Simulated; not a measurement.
# Ni2Sb2, LDA +U: a self-consistent calculation at fixed positions

Program: an electronic-structure code (development build), plane waves with its own PAW datasets. The cell is a known structure type with other elements put in, at an estimated volume. It was generated, and needn't be a real material.

## Input

Lengths are in Å, energies in eV and positions fractional. Keys for the starting density, mixing and convergence are left out.

```yaml
crystal:
  lattice:
    - [5.53123414, 2.76561707, 2.76561707]
    - [2.76561707, 5.53123414, 2.76561707]
    - [2.76561707, 2.76561707, 5.53123414]
  symmetry: { detect: false, time_reversal: true }
  atoms:
    - { symbol: Ni, position: [0.0, 0.0, 0.0], spin: 3.0 }
    - { symbol: Ni, position: [0.5, 0.5, 0.5], spin: -3.0 }
    - { symbol: Sb, position: [0.25, 0.25, 0.25] }
    - { symbol: Sb, position: [0.75, 0.75, 0.75] }
kpoints:
  mp_grid: { grid: [5, 5, 5], shift: [0.0, 0.0, 0.0] }
magnetization:
  spin_polarized: true
scf:
  occupations: { method: fermi_dirac }
  lower_state_search: "off"
hamiltonian:
  pseudopotentials: { kind: paw }
  xc: lda
  hubbard:
    projectors: all-electron-ortho-atomic
    sites: [{ l: d, u_eff: 5.85, site: 0 }, { l: d, u_eff: 5.85, site: 1 }]
basis:
  ecutwfc: 420
```

## Result

- Free energy: -24212.7236 eV per cell, -6053.1809 eV per atom (its zero depends on the PAW datasets)
- Energy extrapolated to zero smearing: -24212.6916 eV per cell
- Valence electrons: 66
- k-points at the start of the run: 63
- Spin: collinear
- Total spin moment of the cell: about -1.2 μB

Electrons near each atom are the smooth valence density's integral over a sphere (radii in Å: Ni 1.38, Sb 1.40). The spheres may overlap, only waves up to 11 Å⁻¹ are summed, and the values aren't ionic charges. The spin moments are the program's own, from other spheres that don't overlap.

| Atom | Electrons | Spin moment, μB |
|---|---|---|
| Ni 1 | 17.40 | -0.79 |
| Ni 2 | 17.40 | -0.79 |
| Sb 3 | 13.01 | 0.09 |
| Sb 4 | 13.01 | 0.09 |

Long-wave Fourier components of the smooth valence density, as its integral over the cell times exp(-iG·r), in electrons:

| h k l | d, Å | Re | Im |
|---|---|---|---|
| 1 0 1 | 3.193 | 9.46 | 0.00 |
| 0 1 1 | 3.193 | 9.46 | 0.00 |
| 1 1 0 | 3.193 | 9.46 | 0.00 |
| 2 2 2 | 3.193 | 9.49 | 0.00 |
| 1 1 2 | 2.766 | 42.5 | 0.00 |
| 1 2 1 | 2.766 | 42.6 | 0.00 |
| 2 1 1 | 2.766 | 42.6 | 0.00 |
| 0 1 -1 | 1.956 | 32.0 | 0.00 |
| 1 -1 0 | 1.956 | 32.2 | 0.00 |
| 1 0 -1 | 1.956 | 32.0 | 0.00 |
| 2 3 3 | 1.956 | 32.0 | 0.00 |
| 3 2 3 | 1.956 | 32.0 | 0.00 |
| 3 3 2 | 1.956 | 32.2 | 0.00 |
| 1 3 2 | 1.668 | 8.65 | 0.00 |

This state isn't known to be the ground state.
